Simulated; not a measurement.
# Rh3Ga2Nd, PBE +U: a self-consistent calculation at fixed positions

Program: an electronic-structure code (development build), plane waves with its own PAW datasets. The cell is a known structure type with other elements put in, then strained and with its atoms displaced. It was generated, and needn't be a real material.

## Input

Lengths are in Å, energies in eV and positions fractional. Keys for the starting density, mixing and convergence are left out.

```yaml
crystal:
  lattice:
    - [5.82213, 0.007605, -0.006764]
    - [-2.904479, 5.088361, -0.080475]
    - [-0.003875, -0.055469, 3.35347]
  atoms:
    - { symbol: Rh, position: [0.515855, 0.084644, 0.585461], spin: 1.0 }
    - { symbol: Rh, position: [0.491615, 0.539957, 0.466459], spin: -1.0 }
    - { symbol: Rh, position: [0.972772, 0.4877, 0.51263], spin: 1.0 }
    - { symbol: Ga, position: [0.358109, 0.685704, 0.960929] }
    - { symbol: Ga, position: [0.682205, 0.34195, 0.065554] }
    - { symbol: Nd, position: [0.042196, 0.037909, 0.023729], spin: -3.0 }
kpoints:
  mp_grid: { grid: [4, 4, 5], shift: [0.5, 0.5, 0.0] }
magnetization:
  spin_polarized: true
scf:
  occupations: { method: fermi_dirac }
hamiltonian:
  pseudopotentials: { kind: paw }
  xc: pbe
  hubbard:
    projectors: all-electron-ortho-atomic
    sites:
      - { species: Nd, l: f, u_eff: 5.71 }
      - { species: Rh, l: d, u_eff: 2.56 }
basis:
  ecutwfc: 420
```

## Result

- Free energy: -34100.2867 eV per cell, -5683.3811 eV per atom (its zero depends on the PAW datasets)
- Energy extrapolated to zero smearing: -34100.2442 eV per cell
- Valence electrons: 91
- k-points at the start of the run: 40
- Spin: collinear
- Total spin moment of the cell: about -3.3 μB

Electrons near each atom are the smooth valence density's integral over a sphere (radii in Å: Rh 1.40, Ga 1.40, Nd 1.40). The spheres may overlap, only waves up to 11 Å⁻¹ are summed, and the values aren't ionic charges. The spin moments are the program's own, from other spheres that don't overlap.

| Atom | Electrons | Spin moment, μB |
|---|---|---|
| Rh 1 | 16.90 | 0.02 |
| Rh 2 | 16.73 | 0.02 |
| Rh 3 | 16.77 | 0.03 |
| Ga 4 | 12.90 | 0.00 |
| Ga 5 | 13.81 | 0.00 |
| Nd 6 | 11.41 | -3.12 |

Long-wave Fourier components of the smooth valence density, as its integral over the cell times exp(-iG·r), in electrons:

| h k l | d, Å | Re | Im |
|---|---|---|---|
| 0 1 0 | 5.090 | -16.5 | -6.39 |
| 1 0 0 | 5.059 | -16.3 | 1.91 |
| 1 -1 0 | 5.048 | -14.7 | -2.89 |
| 0 0 1 | 3.352 | -7.94 | 1.89 |
| 1 1 0 | 2.935 | 14.5 | -5.25 |
| 1 -2 0 | 2.929 | 19.5 | -12.0 |
| 2 -1 0 | 2.911 | 13.4 | -7.84 |
| 0 1 -1 | 2.843 | 12.2 | -3.63 |
| 1 0 -1 | 2.818 | 1.79 | 0.12 |
| 1 -1 1 | 2.811 | 4.16 | -5.40 |
| 1 -1 -1 | 2.774 | 7.87 | 9.67 |
| 1 0 1 | 2.771 | 9.30 | -5.85 |
| 0 1 1 | 2.758 | 8.08 | 8.38 |
| 0 2 0 | 2.545 | 17.0 | -11.8 |

This state isn't known to be the ground state. An open f shell has many self-consistent states, and a run often ends in a higher one.
